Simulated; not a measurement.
# Cu2Si2Sm2, a composed functional: a self-consistent calculation at fixed positions

Program: an electronic-structure code (development build), plane waves with its own PAW datasets. The cell is a slab in vacuum. It was generated, and needn't be a real material.

## Input

Lengths are in Å, energies in eV and positions fractional. Keys for the starting density, mixing and convergence are left out.

```yaml
crystal:
  lattice:
    - [4.112408, 0.0, 0.0]
    - [-1.960091, 3.631453, 0.0]
    - [0.0, 0.0, 17.789189]
  atoms:
    - { symbol: Cu, position: [0.342905, 0.663489, 0.053305], spin: 1.0 }
    - { symbol: Cu, position: [0.697098, 0.315984, 0.266995], spin: 1.0 }
    - { symbol: Si, position: [0.367773, 0.666251, 0.265797] }
    - { symbol: Si, position: [0.680122, 0.333827, 0.053973] }
    - { symbol: Sm, position: [0.055418, 0.989338, 0.373377], spin: 5.0 }
    - { symbol: Sm, position: [0.034033, 0.998677, 0.160619], spin: 5.0 }
kpoints:
  mp_grid: { grid: [5, 5, 1], shift: [0.0, 0.5, 0.0] }
magnetization:
  spin_polarized: true
scf:
  occupations: { method: fermi_dirac, width: 0.052 }
hamiltonian:
  pseudopotentials: { kind: paw }
  xc: { exchange: { pbe: 0.53, rpbe: 0.47 }, correlation: pbe }
basis:
  ecutwfc: 420
```

## Result

- Free energy: -31029.4417 eV per cell, -5171.5736 eV per atom (its zero depends on the PAW datasets)
- Energy extrapolated to zero smearing: -31029.3588 eV per cell
- Valence electrons: 78
- k-points at the start of the run: 13
- Spin: collinear
- Total spin moment of the cell: about 12.2 μB

Electrons near each atom are the smooth valence density's integral over a sphere (radii in Å: Cu 1.40, Si 1.40, Sm 1.40). The spheres may overlap, only waves up to 11 Å⁻¹ are summed, and the values aren't ionic charges. The spin moments are the program's own, from other spheres that don't overlap.

| Atom | Electrons | Spin moment, μB |
|---|---|---|
| Cu 1 | 18.60 | 0.03 |
| Cu 2 | 18.79 | -0.01 |
| Si 3 | 3.50 | -0.04 |
| Si 4 | 3.23 | 0.05 |
| Sm 5 | 13.77 | 5.72 |
| Sm 6 | 13.80 | 5.47 |

Long-wave Fourier components of the smooth valence density, as the integral over the cell of the density times exp(-iG·r), in electrons:

| h k l | d, Å | Re | Im |
|---|---|---|---|
| 0 0 1 | 17.789 | 16.5 | -54.5 |
| 0 0 2 | 8.895 | -11.0 | -7.54 |
| 0 0 3 | 5.930 | 14.0 | -8.30 |
| 0 0 4 | 4.447 | 2.43 | -17.8 |
| 0 1 0 | 3.631 | 4.34 | -0.09 |
| 1 0 0 | 3.619 | 3.98 | -3.71 |
| 0 1 1 | 3.558 | -17.5 | 6.51 |
| 0 1 -1 | 3.558 | -0.92 | 18.0 |
| 0 0 5 | 3.558 | -0.58 | -14.7 |
| 1 0 1 | 3.546 | -4.02 | -17.0 |
| 1 0 -1 | 3.546 | -14.7 | -5.26 |
| 1 -1 0 | 3.538 | -0.46 | -2.50 |
| 1 -1 1 | 3.470 | -16.4 | 14.2 |
| 1 -1 -1 | 3.470 | 2.55 | 15.0 |

This state isn't known to be the ground state. An open f shell has many self-consistent states, and a run often ends in a higher one.
